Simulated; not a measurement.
# HCu3, BLYP: a self-consistent calculation at fixed positions

Program: an electronic-structure code (development build), plane waves with its own PAW datasets. The cell is a known structure type with other elements put in, then strained and with its atoms displaced. It was generated, and needn't be a real material.

## Input

Lengths are in Å, energies in eV and positions fractional. Keys for the starting density, mixing and convergence are left out.

```yaml
crystal:
  lattice:
    - [0.033615, 2.869638, 2.829335]
    - [2.901631, -0.005833, 2.868783]
    - [2.876246, 2.883701, 0.019552]
  atoms:
    - { symbol: H, position: [0.035719, 0.985623, 0.997991] }
    - { symbol: Cu, position: [0.491977, 0.511149, 0.497537] }
    - { symbol: Cu, position: [0.251357, 0.229935, 0.240116] }
    - { symbol: Cu, position: [0.764614, 0.72635, 0.746684] }
kpoints:
  mp_grid: { grid: [6, 5, 6], shift: [0.0, 0.0, 0.5] }
magnetization:
  spin_polarized: false
scf:
  occupations: { method: fermi_dirac }
  lower_state_search: "off"
hamiltonian:
  pseudopotentials: { kind: paw }
  xc: blyp
basis:
  ecutwfc: 420
```

## Result

- Free energy: -19916.0475 eV per cell, -4979.0119 eV per atom (its zero depends on the PAW datasets)
- Energy extrapolated to zero smearing: -19916.0250 eV per cell
- Valence electrons: 58
- k-points at the start of the run: 90
- Spin: not polarised

Electrons near each atom are the smooth valence density's integral over a sphere (radii in Å: H 0.66, Cu 1.40). The spheres may overlap, only waves up to 11 Å⁻¹ are summed, and the values aren't ionic charges.

| Atom | Electrons |
|---|---|
| H 1 | 0.49 |
| Cu 2 | 18.65 |
| Cu 3 | 18.35 |
| Cu 4 | 18.35 |

Long-wave Fourier components of the smooth valence density, as its integral over the cell times exp(-iG·r), in electrons:

| h k l | d, Å | Re | Im |
|---|---|---|---|
| 0 1 0 | 3.334 | -14.9 | 1.09 |
| 1 1 1 | 3.325 | -16.1 | -0.21 |
| 0 0 1 | 3.294 | -13.9 | -0.20 |
| 1 0 0 | 3.273 | -13.2 | -0.98 |
| 1 0 1 | 2.880 | -13.7 | 1.06 |
| 0 1 1 | 2.872 | -13.2 | -5.82 |
| 1 1 0 | 2.839 | -13.5 | -2.85 |
| 1 2 1 | 2.040 | 34.2 | 5.20 |
| 1 1 2 | 2.036 | 34.6 | 3.98 |
| 1 -1 0 | 2.030 | 34.4 | -3.02 |
| 0 1 -1 | 2.029 | 34.7 | 1.25 |
| 2 1 1 | 2.014 | 34.5 | 2.18 |
| 1 0 -1 | 1.998 | 34.4 | -1.77 |
| 1 2 2 | 1.740 | -8.63 | 0.96 |

This state isn't known to be the ground state.
